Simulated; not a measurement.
# F6KVCs2, PBE: a self-consistent calculation at fixed positions

Program: an electronic-structure code (development build), plane waves with its own PAW datasets. The cell is strained, with displaced atoms. It was generated, and needn't be a real material.

## Input

Lengths are in Å, energies in eV and positions fractional. Keys for the starting density, mixing and convergence are left out.

```yaml
crystal:
  lattice:
    - [0.028798, 4.449854, 4.491612]
    - [4.563409, 0.050955, 4.469455]
    - [4.616898, 4.481186, -0.002534]
  atoms:
    - { symbol: F, position: [0.788748, 0.199892, 0.245717] }
    - { symbol: F, position: [0.194265, 0.827678, 0.204297] }
    - { symbol: F, position: [0.230562, 0.777938, 0.80366] }
    - { symbol: F, position: [0.78647, 0.222281, 0.79173] }
    - { symbol: F, position: [0.240085, 0.212723, 0.759258] }
    - { symbol: F, position: [0.783827, 0.772918, 0.238598] }
    - { symbol: K, position: [0.517362, 0.521685, 0.46674] }
    - { symbol: V, position: [0.999789, 0.987056, 0.011445] }
    - { symbol: Cs, position: [0.256842, 0.255395, 0.245299] }
    - { symbol: Cs, position: [0.748997, 0.769236, 0.755373] }
kpoints:
  mp_grid: { grid: [4, 4, 4], shift: [0.0, 0.0, 0.0] }
magnetization:
  spin_polarized: false
scf:
  occupations: { method: fermi_dirac }
  lower_state_search: "off"
hamiltonian:
  pseudopotentials: { kind: paw }
  xc: pbe
basis:
  ecutwfc: 420
```

## Result

- Free energy: -20652.7005 eV per cell, -2065.2700 eV per atom (its zero depends on the PAW datasets)
- Energy extrapolated to zero smearing: -20652.5181 eV per cell
- Valence electrons: 82
- k-points at the start of the run: 36
- Spin: not polarised

Electrons near each atom are the smooth valence density's integral over a sphere (radii in Å: F 0.96, K 1.40, V 1.40, Cs 1.40). The spheres may overlap, only waves up to 11 Å⁻¹ are summed, and the values aren't ionic charges.

| Atom | Electrons |
|---|---|
| F 1 | 6.71 |
| F 2 | 6.79 |
| F 3 | 6.72 |
| F 4 | 6.72 |
| F 5 | 6.69 |
| F 6 | 6.73 |
| K 7 | 7.92 |
| V 8 | 13.33 |
| Cs 9 | 6.70 |
| Cs 10 | 6.70 |

Long-wave Fourier components of the smooth valence density, as its integral over the cell times exp(-iG·r), in electrons:

| h k l | d, Å | Re | Im |
|---|---|---|---|
| 0 0 1 | 5.227 | 10.9 | -2.49 |
| 1 1 1 | 5.224 | 12.6 | -0.40 |
| 1 0 0 | 5.179 | 11.3 | 0.76 |
| 0 1 0 | 5.145 | 14.0 | 1.33 |
| 0 1 1 | 4.575 | 19.9 | 1.26 |
| 1 1 0 | 4.482 | 19.3 | -0.51 |
| 1 0 1 | 4.439 | 20.7 | -4.22 |
| 1 1 2 | 3.216 | 12.0 | 3.36 |
| 1 0 -1 | 3.210 | 10.1 | -0.70 |
| 1 2 1 | 3.193 | 11.1 | -3.47 |
| 2 1 1 | 3.161 | 11.2 | -2.50 |
| 1 -1 0 | 3.157 | 12.4 | -2.15 |
| 0 1 -1 | 3.147 | 10.8 | 2.69 |
| 0 1 2 | 2.763 | -1.51 | -0.61 |

This state isn't known to be the ground state.
